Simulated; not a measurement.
# TiO3Eu, PBE0: a self-consistent calculation at fixed positions

Program: an electronic-structure code (development build), plane waves with its own PAW datasets. The cell is strained, with displaced atoms. It was generated, and needn't be a real material.

## Input

Lengths are in Å, energies in eV and positions fractional. Keys for the starting density, mixing and convergence are left out.

```yaml
crystal:
  lattice:
    - [3.939256, 0.045871, -0.000398]
    - [0.045871, 3.936744, -0.049241]
    - [-0.000398, -0.049241, 4.00277]
  atoms:
    - { symbol: Ti, position: [0.508621, 0.548546, 0.47294], spin: 1.0 }
    - { symbol: O, position: [0.493144, 0.485816, 0.971209] }
    - { symbol: O, position: [0.006361, 0.515477, 0.500558] }
    - { symbol: O, position: [0.540295, 0.006462, 0.482208] }
    - { symbol: Eu, position: [0.025698, 0.015178, 0.983069], spin: 7.0 }
kpoints:
  mp_grid: { grid: [5, 5, 5], shift: [0, 0, 0] }
magnetization:
  spin_polarized: true
scf:
  occupations: { method: fermi_dirac }
hamiltonian:
  pseudopotentials: { kind: paw }
  xc: pbe0
basis:
  ecutwfc: 420
```

## Result

- Free energy: -12976.7445 eV per cell, -2595.3489 eV per atom (its zero depends on the PAW datasets)
- Energy extrapolated to zero smearing: -12976.7443 eV per cell
- Valence electrons: 47
- k-points at the start of the run: 63
- Spin: collinear
- Total spin moment of the cell: about 7.0 μB

Electrons near each atom are the smooth valence density's integral over a sphere (radii in Å: Ti 1.40, O 0.95, Eu 1.40). The spheres may overlap, only waves up to 11 Å⁻¹ are summed, and the values aren't ionic charges. The spin moments are the program's own, from other spheres that don't overlap.

| Atom | Electrons | Spin moment, μB |
|---|---|---|
| Ti 1 | 11.86 | 0.03 |
| O 2 | 5.74 | -0.02 |
| O 3 | 5.75 | -0.01 |
| O 4 | 5.77 | -0.01 |
| Eu 5 | 14.81 | 6.81 |

Long-wave Fourier components of the smooth valence density, as the integral over the cell of the density times exp(-iG·r), in electrons:

| h k l | d, Å | Re | Im |
|---|---|---|---|
| 0 0 1 | 4.002 | -1.72 | 0.21 |
| 1 0 0 | 3.938 | -1.71 | -0.60 |
| 0 1 0 | 3.935 | -1.39 | 1.27 |
| 0 1 -1 | 2.841 | 10.9 | -4.35 |
| 1 1 0 | 2.817 | 11.1 | -2.32 |
| 1 0 1 | 2.807 | 11.6 | -1.13 |
| 1 0 -1 | 2.807 | 10.9 | -4.75 |
| 0 1 1 | 2.772 | 11.6 | -2.72 |
| 1 -1 0 | 2.752 | 11.3 | 1.53 |
| 1 1 -1 | 2.323 | 12.9 | -1.92 |
| 1 -1 1 | 2.286 | 13.1 | -1.69 |
| 1 1 1 | 2.284 | 12.4 | -0.08 |
| 1 -1 -1 | 2.249 | 12.0 | -3.42 |
| 0 0 2 | 2.001 | 19.3 | 4.59 |

This state isn't known to be the ground state. A hybrid can settle in a wrong state on a partly filled d or f shell, so these values are doubtful.
